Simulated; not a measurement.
# Ag2As4, a composed functional: a self-consistent calculation at fixed positions

Program: an electronic-structure code (development build), plane waves with its own PAW datasets. The cell is a known structure type with other elements put in, at an estimated volume. It was generated, and needn't be a real material.

## Input

Lengths are in Å, energies in eV and positions fractional. Keys for the starting density, mixing and convergence are left out.

```yaml
crystal:
  lattice:
    - [5.512579, 0.0, 0.0]
    - [0.0, 6.368474, 0.0]
    - [0.0, 0.0, 3.148728]
  atoms:
    - { symbol: Ag, position: [0.0, 0.0, 0.0] }
    - { symbol: Ag, position: [0.5, 0.5, 0.5] }
    - { symbol: As, position: [0.1614, 0.3725, 0.0] }
    - { symbol: As, position: [0.8386, 0.6275, 0.0] }
    - { symbol: As, position: [0.6614, 0.1275, 0.5] }
    - { symbol: As, position: [0.3386, 0.8725, 0.5] }
kpoints:
  mp_grid: { grid: [2, 2, 4], shift: [0, 0, 0] }
magnetization:
  spin_polarized: false
scf:
  occupations: { method: fermi_dirac }
hamiltonian:
  pseudopotentials: { kind: paw }
  xc: { exchange: pbe, correlation: pbe, exx: { coeff: 0.349 } }
basis:
  ecutwfc: 420
```

## Result

The hybrid ran on the mesh above. Its free energy and density were then corrected to a 3×3×6 mesh, by adding the change that a PBE run showed between the two meshes.

- Free energy: -34616.5326 eV per cell, -5769.4221 eV per atom (its zero depends on the PAW datasets)
- Valence electrons: 98
- k-points at the start of the run: 12
- Spin: not polarised

Electrons near each atom are the smooth valence density's integral over a sphere (radii in Å: Ag 1.40, As 1.40). The spheres may overlap, only waves up to 11 Å⁻¹ are summed, and the values aren't ionic charges.

| Atom | Electrons |
|---|---|
| Ag 1 | 18.41 |
| Ag 2 | 18.41 |
| As 3 | 14.06 |
| As 4 | 14.06 |
| As 5 | 14.06 |
| As 6 | 14.06 |

Long-wave Fourier components of the smooth valence density, as its integral over the cell times exp(-iG·r), in electrons:

| h k l | d, Å | Re | Im |
|---|---|---|---|
| 1 1 0 | 4.168 | 12.8 | 0.00 |
| 1 -1 0 | 4.168 | 12.8 | 0.00 |
| 0 2 0 | 3.184 | 25.0 | 0.00 |
| 0 1 1 | 2.823 | -2.65 | 0.00 |
| 0 1 -1 | 2.823 | -2.65 | 0.00 |
| 1 2 0 | 2.757 | 31.9 | 0.00 |
| 1 -2 0 | 2.757 | -31.9 | 0.00 |
| 2 0 0 | 2.756 | 6.93 | 0.00 |
| 1 0 1 | 2.734 | 43.4 | 0.00 |
| 1 0 -1 | 2.734 | 43.4 | 0.00 |
| 2 1 0 | 2.530 | -22.8 | 0.00 |
| 2 -1 0 | 2.530 | 22.8 | 0.00 |
| 1 1 1 | 2.512 | -21.5 | 0.00 |
| 1 1 -1 | 2.512 | -21.5 | 0.00 |

This state isn't known to be the ground state.
